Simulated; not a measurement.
# Si2CaCu2, PBE: a self-consistent calculation at fixed positions

Program: an electronic-structure code (development build), plane waves with its own PAW datasets. The cell is disordered. It was generated, and needn't be a real material.

## Input

Lengths are in Å, energies in eV and positions fractional. Keys for the starting density, mixing and convergence are left out.

```yaml
crystal:
  lattice:
    - [4.741399, -0.685254, -0.025376]
    - [-0.279107, 4.305808, 0.320591]
    - [0.499318, 0.161213, 4.569067]
  atoms:
    - { symbol: Si, position: [0.336253, 0.479369, 0.6553] }
    - { symbol: Si, position: [0.933333, 0.639033, 0.439459] }
    - { symbol: Ca, position: [0.755761, 0.077938, 0.735968] }
    - { symbol: Cu, position: [0.382743, 0.958595, 0.289361] }
    - { symbol: Cu, position: [0.590716, 0.513349, 0.101468] }
kpoints:
  mp_grid: { grid: [4, 4, 4], shift: [0.5, 0.5, 0.0] }
magnetization:
  spin_polarized: false
scf:
  occupations: { method: fermi_dirac }
  lower_state_search: "off"
hamiltonian:
  pseudopotentials: { kind: paw }
  xc: pbe
basis:
  ecutwfc: 420
```

## Result

- Free energy: -16337.4693 eV per cell, -3267.4939 eV per atom (its zero depends on the PAW datasets)
- Energy extrapolated to zero smearing: -16337.4355 eV per cell
- Valence electrons: 56
- k-points at the start of the run: 32
- Spin: not polarised

Electrons near each atom are the smooth valence density's integral over a sphere (radii in Å: Si 1.40, Ca 1.40, Cu 1.40). The spheres may overlap, only waves up to 11 Å⁻¹ are summed, and the values aren't ionic charges.

| Atom | Electrons |
|---|---|
| Si 1 | 3.27 |
| Si 2 | 3.40 |
| Ca 3 | 8.72 |
| Cu 4 | 18.63 |
| Cu 5 | 18.66 |

Long-wave Fourier components of the smooth valence density, as its integral over the cell times exp(-iG·r), in electrons:

| h k l | d, Å | Re | Im |
|---|---|---|---|
| 1 0 0 | 4.653 | -25.4 | 4.24 |
| 0 0 1 | 4.542 | 5.23 | -17.7 |
| 0 1 0 | 4.200 | 2.36 | 3.57 |
| 1 -1 0 | 3.525 | -2.35 | -8.96 |
| 1 0 1 | 3.467 | -18.6 | 26.7 |
| 0 1 1 | 3.296 | -6.76 | -1.23 |
| 1 0 -1 | 3.069 | 1.64 | -8.87 |
| 0 1 -1 | 2.908 | -21.4 | 0.39 |
| 1 1 0 | 2.826 | 5.78 | -14.7 |
| 1 -1 -1 | 2.802 | 28.9 | -6.67 |
| 1 -1 1 | 2.767 | -2.44 | -0.86 |
| 1 1 1 | 2.589 | -9.89 | -1.18 |
| 2 0 0 | 2.326 | 2.20 | 1.87 |
| 0 0 2 | 2.271 | -11.4 | -6.83 |

This state isn't known to be the ground state.
